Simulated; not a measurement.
# H6Na3, a composed functional: a self-consistent calculation at fixed positions

Program: an electronic-structure code (development build), plane waves with its own PAW datasets. The system is an isolated atom, molecule or cluster in a periodic box.

## Input

Lengths are in Å, energies in eV and positions fractional. Keys for the starting density, mixing and convergence are left out.

```yaml
crystal:
  lattice:
    - [11.954014, 0.0, 0.0]
    - [0.0, 11.187762, 0.0]
    - [0.0, 0.0, 11.535607]
  atoms:
    - { symbol: H, position: [0.413644991, 0.329191897, 0.540291652] }
    - { symbol: H, position: [0.470051927, 0.428265131, 0.319265456] }
    - { symbol: H, position: [0.672767949, 0.449116995, 0.528235704] }
    - { symbol: H, position: [0.525589511, 0.566367358, 0.680734544] }
    - { symbol: H, position: [0.323199051, 0.547726893, 0.470115868] }
    - { symbol: Na, position: [0.691909274, 0.629254597, 0.611233644] }
    - { symbol: Na, position: [0.501104071, 0.500145918, 0.497067811] }
    - { symbol: H, position: [0.580653039, 0.670808103, 0.463041426] }
    - { symbol: Na, position: [0.308090726, 0.376453504, 0.378704637] }
kpoints:
  mp_grid: { grid: [1, 1, 1], shift: [0, 0, 0] }
magnetization:
  spin_polarized: false
scf:
  occupations: { method: fermi_dirac, width: 0.0264 }
hamiltonian:
  pseudopotentials: { kind: paw }
  xc:
    exchange: pbe
    correlation: pbe
    exx: { coeff: 0.403, omega: 0.241 }
basis:
  ecutwfc: 420
```

## Result

- Free energy: -4544.0132 eV per cell, -504.8904 eV per atom (its zero depends on the PAW datasets)
- Valence electrons: 33
- k-points at the start of the run: 1
- Spin: not polarised

Electrons near each atom are the smooth valence density's integral over a sphere (radii in Å: H 0.66, Na 1.40). The spheres may overlap, only waves up to 11 Å⁻¹ are summed, and the values aren't ionic charges.

| Atom | Electrons |
|---|---|
| H 1 | 0.50 |
| H 2 | 0.53 |
| H 3 | 0.51 |
| H 4 | 0.51 |
| H 5 | 0.51 |
| Na 6 | 8.21 |
| Na 7 | 8.37 |
| H 8 | 0.51 |
| Na 9 | 8.22 |

Long-wave Fourier components of the smooth valence density, as its integral over the cell times exp(-iG·r), in electrons:

| h k l | d, Å | Re | Im |
|---|---|---|---|
| 1 0 0 | 11.954 | -20.0 | -0.01 |
| 0 0 1 | 11.536 | -26.4 | -0.56 |
| 0 1 0 | 11.188 | -25.6 | 0.16 |
| 1 0 1 | 8.301 | 6.09 | -0.03 |
| 1 0 -1 | 8.301 | 27.0 | -0.64 |
| 1 1 0 | 8.168 | 5.15 | 0.13 |
| 1 -1 0 | 8.168 | 27.6 | 0.25 |
| 0 1 1 | 8.031 | 12.9 | 0.18 |
| 0 1 -1 | 8.031 | 28.6 | -0.95 |
| 1 1 1 | 6.666 | 5.16 | 0.09 |
| 1 1 -1 | 6.666 | -16.0 | 0.42 |
| 1 -1 1 | 6.666 | -17.6 | -0.48 |
| 1 -1 -1 | 6.666 | -26.3 | 0.37 |
| 2 0 0 | 5.977 | -1.82 | -0.07 |

This state isn't known to be the ground state.
